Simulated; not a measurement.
# Pt2H8Rb4, PBE: a self-consistent calculation at fixed positions

Program: an electronic-structure code (development build), plane waves with its own PAW datasets. The cell is a known structure type with other elements put in, then strained and with its atoms displaced. It was generated, and needn't be a real material.

## Input

Lengths are in Å, energies in eV and positions fractional. Keys for the starting density, mixing and convergence are left out.

```yaml
crystal:
  lattice:
    - [5.934628, 0.048472, -0.127357]
    - [0.048472, 5.974949, -0.000213]
    - [-0.184465, -0.000308, 8.128697]
  atoms:
    - { symbol: Pt, position: [0.019566, 0.038813, 0.008584] }
    - { symbol: Pt, position: [0.517668, 0.50848, 0.493467] }
    - { symbol: H, position: [0.176153, 0.207243, 0.978154] }
    - { symbol: H, position: [0.325627, 0.701221, 0.490923] }
    - { symbol: H, position: [0.831763, 0.788618, 0.998248] }
    - { symbol: H, position: [0.701751, 0.324373, 0.512942] }
    - { symbol: H, position: [0.989378, 0.988094, 0.188709] }
    - { symbol: H, position: [0.513734, 0.518324, 0.670504] }
    - { symbol: H, position: [0.461611, 0.491697, 0.305292] }
    - { symbol: H, position: [0.987875, 0.982332, 0.775098] }
    - { symbol: Rb, position: [0.006625, 0.49696, 0.234455] }
    - { symbol: Rb, position: [0.003652, 0.511229, 0.745839] }
    - { symbol: Rb, position: [0.509205, 0.007279, 0.233281] }
    - { symbol: Rb, position: [0.46358, 0.985062, 0.75406] }
kpoints:
  mp_grid: { grid: [3, 3, 3], shift: [0.0, 0.0, 0.0] }
magnetization:
  spin_polarized: false
scf:
  occupations: { method: fermi_dirac }
  lower_state_search: "off"
hamiltonian:
  pseudopotentials: { kind: paw }
  xc: pbe
basis:
  ecutwfc: 420
```

## Result

- Free energy: -38245.4507 eV per cell, -2731.8179 eV per atom (its zero depends on the PAW datasets)
- Energy extrapolated to zero smearing: -38245.4507 eV per cell
- Valence electrons: 80
- k-points at the start of the run: 14
- Spin: not polarised

Electrons near each atom are the smooth valence density's integral over a sphere (radii in Å: Pt 1.40, H 0.66, Rb 1.40). The spheres may overlap, only waves up to 11 Å⁻¹ are summed, and the values aren't ionic charges.

| Atom | Electrons |
|---|---|
| Pt 1 | 17.44 |
| Pt 2 | 17.71 |
| H 3 | 0.91 |
| H 4 | 0.74 |
| H 5 | 0.63 |
| H 6 | 0.78 |
| H 7 | 0.79 |
| H 8 | 0.87 |
| H 9 | 0.77 |
| H 10 | 0.61 |
| Rb 11 | 7.48 |
| Rb 12 | 7.47 |
| Rb 13 | 7.46 |
| Rb 14 | 7.46 |

Long-wave Fourier components of the smooth valence density, as its integral over the cell times exp(-iG·r), in electrons:

| h k l | d, Å | Re | Im |
|---|---|---|---|
| 0 0 1 | 8.123 | 1.21 | -1.38 |
| 0 1 0 | 5.974 | -0.75 | -1.99 |
| 1 0 0 | 5.930 | 0.36 | -1.76 |
| 1 0 -1 | 4.893 | 30.6 | -3.66 |
| 0 1 1 | 4.814 | 30.2 | -4.38 |
| 0 1 -1 | 4.812 | 33.4 | -4.43 |
| 1 0 1 | 4.692 | 32.7 | -3.25 |
| 1 1 0 | 4.243 | 7.53 | -7.85 |
| 1 -1 0 | 4.175 | 8.32 | 0.31 |
| 0 0 2 | 4.061 | 5.24 | -3.04 |
| 1 1 -1 | 3.810 | -6.91 | -1.23 |
| 1 -1 -1 | 3.761 | -0.12 | 3.29 |
| 1 1 1 | 3.714 | -3.10 | -3.18 |
| 1 -1 1 | 3.667 | 3.05 | 1.07 |

This state isn't known to be the ground state.
